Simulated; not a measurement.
# NdSiNi, a composed functional: a self-consistent calculation at fixed positions

Program: an electronic-structure code (development build), plane waves with its own PAW datasets. The cell is a known structure type with other elements put in, then strained and with its atoms displaced. It was generated, and needn't be a real material.

## Input

Lengths are in Å, energies in eV and positions fractional. Keys for the starting density, mixing and convergence are left out.

```yaml
crystal:
  lattice:
    - [4.299914, 0.011512, 0.144699]
    - [-2.139987, 3.593408, -0.083847]
    - [0.137007, -0.012571, 4.125454]
  atoms:
    - { symbol: Nd, position: [0.99417, 0.977367, 0.937027] }
    - { symbol: Si, position: [0.312023, 0.679518, 0.455937] }
    - { symbol: Ni, position: [0.680044, 0.39108, 0.602784] }
kpoints:
  mp_grid: { grid: [5, 5, 5], shift: [0.0, 0.5, 0.5] }
magnetization:
  spin_polarized: false
scf:
  occupations: { method: cold, width: 0.0917 }
  lower_state_search: "off"
hamiltonian:
  pseudopotentials: { kind: paw }
  xc: { exchange: { rpw86: 0.64, slater: 0.36 }, correlation: pbe }
basis:
  ecutwfc: 420
```

## Result

- Free energy: -13727.5813 eV per cell, -4575.8604 eV per atom (its zero depends on the PAW datasets)
- Energy extrapolated to zero smearing: -13727.5685 eV per cell
- Valence electrons: 36
- k-points at the start of the run: 63
- Spin: not polarised

Electrons near each atom are the smooth valence density's integral over a sphere (radii in Å: Nd 1.40, Si 1.40, Ni 1.38). The spheres may overlap, only waves up to 11 Å⁻¹ are summed, and the values aren't ionic charges.

| Atom | Electrons |
|---|---|
| Nd 1 | 11.56 |
| Si 2 | 3.26 |
| Ni 3 | 17.69 |

Long-wave Fourier components of the smooth valence density, as its integral over the cell times exp(-iG·r), in electrons:

| h k l | d, Å | Re | Im |
|---|---|---|---|
| 0 0 1 | 4.118 | -6.00 | 12.2 |
| 1 0 0 | 3.696 | 1.19 | 12.1 |
| 1 -1 0 | 3.678 | 3.32 | -14.0 |
| 0 1 0 | 3.599 | -4.24 | -6.61 |
| 1 -1 1 | 2.830 | 16.8 | 9.59 |
| 1 0 1 | 2.828 | 2.80 | -9.50 |
| 0 1 -1 | 2.719 | 8.69 | 10.4 |
| 0 1 1 | 2.701 | 18.1 | 2.82 |
| 1 0 -1 | 2.680 | 16.9 | -7.41 |
| 1 -1 -1 | 2.664 | 0.11 | 8.51 |
| 2 -1 0 | 2.146 | 14.6 | 1.91 |
| 1 1 0 | 2.100 | 13.3 | -4.05 |
| 1 -2 0 | 2.089 | 12.1 | 5.63 |
| 0 0 2 | 2.059 | 5.30 | -7.89 |

This state isn't known to be the ground state.
